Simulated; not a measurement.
# Ho4InGe4V2, a composed functional: a self-consistent calculation at fixed positions

Program: an electronic-structure code (development build), plane waves with its own PAW datasets. The cell is a known structure type with other elements put in, at an estimated volume. It was generated, and needn't be a real material.

## Input

Lengths are in Å, energies in eV and positions fractional. Keys for the starting density, mixing and convergence are left out.

```yaml
crystal:
  lattice:
    - [0.0, 4.27140683, 0.0]
    - [7.79842984, -2.13570392, 0.0]
    - [2.26312205, 0.0, -6.72473925]
  atoms:
    - { symbol: Ho, position: [0.40864, 0.81728, 0.38996] }
    - { symbol: Ho, position: [0.59136, 0.18272, 0.61004] }
    - { symbol: Ho, position: [0.34464, 0.68928, 0.93711] }
    - { symbol: Ho, position: [0.65536, 0.31072, 0.06289] }
    - { symbol: In, position: [0.0, 0.0, 0.0] }
    - { symbol: Ge, position: [0.20256, 0.40512, 0.7317] }
    - { symbol: Ge, position: [0.79744, 0.59488, 0.2683] }
    - { symbol: Ge, position: [0.06447, 0.12894, 0.338] }
    - { symbol: Ge, position: [0.93553, 0.87106, 0.662] }
    - { symbol: V, position: [0.21701, 0.43402, 0.3573] }
    - { symbol: V, position: [0.78299, 0.56598, 0.6427] }
kpoints:
  mp_grid: { grid: [5, 3, 3], shift: [0.5, 0.0, 0.0] }
magnetization:
  spin_polarized: false
scf:
  occupations: { method: fermi_dirac }
  lower_state_search: "off"
hamiltonian:
  pseudopotentials: { kind: paw }
  xc: { exchange: { slater: 0.78, b88: 0.22 }, correlation: lda }
basis:
  ecutwfc: 420
```

## Result

- Free energy: -72920.6369 eV per cell, -6629.1488 eV per atom (its zero depends on the PAW datasets)
- Energy extrapolated to zero smearing: -72919.2953 eV per cell
- Valence electrons: 179
- k-points at the start of the run: 23
- Spin: not polarised

Electrons near each atom are the smooth valence density's integral over a sphere (radii in Å: Ho 1.40, In 1.40, Ge 1.40, V 1.40). The spheres may overlap, only waves up to 11 Å⁻¹ are summed, and the values aren't ionic charges.

| Atom | Electrons |
|---|---|
| Ho 1 | 19.06 |
| Ho 2 | 19.06 |
| Ho 3 | 19.04 |
| Ho 4 | 19.04 |
| In 5 | 11.48 |
| Ge 6 | 13.28 |
| Ge 7 | 13.28 |
| Ge 8 | 13.25 |
| Ge 9 | 13.25 |
| V 10 | 12.38 |
| V 11 | 12.38 |

Long-wave Fourier components of the smooth valence density, as its integral over the cell times exp(-iG·r), in electrons:

| h k l | d, Å | Re | Im |
|---|---|---|---|
| 0 1 0 | 7.391 | -12.4 | 0.00 |
| 0 0 1 | 6.725 | -13.9 | 0.00 |
| 0 1 1 | 6.021 | -7.28 | 0.00 |
| 0 1 -1 | 4.333 | -5.98 | 0.00 |
| 1 0 0 | 4.104 | -4.33 | 0.00 |
| 1 -1 0 | 4.104 | -4.33 | 0.00 |
| 0 2 1 | 3.789 | -8.75 | 0.00 |
| 0 2 0 | 3.696 | -14.0 | 0.00 |
| 1 0 1 | 3.650 | -2.92 | 0.00 |
| 1 -1 -1 | 3.650 | -2.92 | 0.00 |
| 0 1 2 | 3.512 | -11.0 | 0.00 |
| 1 0 -1 | 3.373 | 1.03 | 0.00 |
| 1 -1 1 | 3.373 | 1.03 | 0.00 |
| 0 0 2 | 3.362 | 0.86 | 0.00 |

This state isn't known to be the ground state.
